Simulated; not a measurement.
# FGe, r2SCAN: a self-consistent calculation at fixed positions

Program: an electronic-structure code (development build), plane waves with its own PAW datasets. The cell is a known structure type with other elements put in, at an estimated volume. It was generated, and needn't be a real material.

## Input

Lengths are in Å, energies in eV and positions fractional. Keys for the starting density, mixing and convergence are left out.

```yaml
crystal:
  lattice:
    - [0.0, 2.568052, 2.568052]
    - [2.568052, 0.0, 2.568052]
    - [2.568052, 2.568052, 0.0]
  atoms:
    - { symbol: F, position: [0.25, 0.25, 0.25] }
    - { symbol: Ge, position: [0.0, 0.0, 0.0] }
kpoints:
  mp_grid: { grid: [6, 6, 6], shift: [0.0, 0.0, 0.0] }
magnetization:
  spin_polarized: false
scf:
  occupations: { method: tetrahedron }
  lower_state_search: "off"
hamiltonian:
  pseudopotentials: { kind: paw }
  xc: r2scan
basis:
  ecutwfc: 500
```

## Result

- Free energy: -5110.5432 eV per cell, -2555.2716 eV per atom (its zero depends on the PAW datasets)
- Valence electrons: 21
- k-points at the start of the run: 16
- Spin: not polarised

Electrons near each atom are the smooth valence density's integral over a sphere (radii in Å: F 0.96, Ge 1.40). The spheres may overlap, only waves up to 11 Å⁻¹ are summed, and the values aren't ionic charges.

| Atom | Electrons |
|---|---|
| F 1 | 6.75 |
| Ge 2 | 12.46 |

Long-wave Fourier components of the smooth valence density, as its integral over the cell times exp(-iG·r), in electrons:

| h k l | d, Å | Re | Im |
|---|---|---|---|
| 0 0 1 | 2.965 | 9.51 | -5.36 |
| 0 1 0 | 2.965 | 9.51 | -5.36 |
| 1 0 0 | 2.965 | 9.51 | -5.36 |
| 1 1 1 | 2.965 | 9.51 | 5.36 |
| 0 1 1 | 2.568 | 3.71 | 0.00 |
| 1 0 1 | 2.568 | 3.71 | 0.00 |
| 1 1 0 | 2.568 | 3.71 | 0.00 |
| 0 1 -1 | 1.816 | 10.4 | 0.00 |
| 1 0 -1 | 1.816 | 10.4 | 0.00 |
| 1 1 2 | 1.816 | 10.4 | 0.00 |
| 1 2 1 | 1.816 | 10.4 | 0.00 |
| 1 -1 0 | 1.816 | 10.4 | 0.00 |
| 2 1 1 | 1.816 | 10.4 | 0.00 |
| 0 1 2 | 1.549 | 5.84 | 2.81 |

This state isn't known to be the ground state.
